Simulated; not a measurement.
# In2Ti4N2, PBE: a self-consistent calculation at fixed positions

Program: an electronic-structure code (development build), plane waves with its own PAW datasets. The cell is a known structure type with other elements put in, then strained and with its atoms displaced. It was generated, and needn't be a real material.

## Input

Lengths are in Å, energies in eV and positions fractional. Keys for the starting density, mixing and convergence are left out.

```yaml
crystal:
  lattice:
    - [3.241663, 0.00175, 0.004057]
    - [1.615826, -9.26163, 0.02213]
    - [-0.005708, 0.009888, -4.551495]
  atoms:
    - { symbol: In, position: [0.037028, 0.918953, 0.731115] }
    - { symbol: In, position: [0.956484, 0.078883, 0.257284] }
    - { symbol: Ti, position: [0.196452, 0.571425, 0.766989] }
    - { symbol: Ti, position: [0.804273, 0.44543, 0.26529] }
    - { symbol: "N", position: [0.788354, 0.394351, 0.761244] }
    - { symbol: "N", position: [0.174525, 0.606717, 0.242715] }
    - { symbol: Ti, position: [0.37509, 0.247281, 0.755992] }
    - { symbol: Ti, position: [0.611657, 0.76622, 0.261259] }
kpoints:
  mp_grid: { grid: [6, 2, 4], shift: [0.5, 0.5, 0.0] }
magnetization:
  spin_polarized: false
scf:
  occupations: { method: cold, width: 0.2481 }
  lower_state_search: "off"
hamiltonian:
  pseudopotentials: { kind: paw }
  xc: pbe
basis:
  ecutwfc: 420
```

## Result

- Free energy: -21968.0369 eV per cell, -2746.0046 eV per atom (its zero depends on the PAW datasets)
- Energy extrapolated to zero smearing: -21968.0257 eV per cell
- Valence electrons: 84
- k-points at the start of the run: 24
- Spin: not polarised

Electrons near each atom are the smooth valence density's integral over a sphere (radii in Å: In 1.40, Ti 1.40, N 1.02). The spheres may overlap, only waves up to 11 Å⁻¹ are summed, and the values aren't ionic charges.

| Atom | Electrons |
|---|---|
| In 1 | 11.59 |
| In 2 | 11.57 |
| Ti 3 | 10.84 |
| Ti 4 | 10.90 |
| N 5 | 4.80 |
| N 6 | 4.83 |
| Ti 7 | 10.83 |
| Ti 8 | 10.78 |

Long-wave Fourier components of the smooth valence density, as its integral over the cell times exp(-iG·r), in electrons:

| h k l | d, Å | Re | Im |
|---|---|---|---|
| 0 1 0 | 9.262 | -5.68 | 1.22 |
| 0 2 0 | 4.631 | 7.28 | 0.32 |
| 0 0 1 | 4.551 | -1.37 | -0.07 |
| 0 1 -1 | 4.092 | -8.67 | -0.16 |
| 0 1 1 | 4.078 | 4.97 | -1.18 |
| 0 2 -1 | 3.253 | 7.57 | -0.17 |
| 0 2 1 | 3.239 | -8.36 | -3.15 |
| 1 0 0 | 3.194 | 11.8 | 0.13 |
| 1 1 0 | 3.192 | 7.50 | 0.63 |
| 0 3 0 | 3.087 | -4.19 | 1.22 |
| 1 -1 0 | 2.872 | 4.56 | -0.25 |
| 1 2 0 | 2.869 | 8.39 | 0.02 |
| 1 1 -1 | 2.618 | 18.6 | 0.35 |
| 1 0 -1 | 2.616 | -19.2 | -1.21 |

This state isn't known to be the ground state.
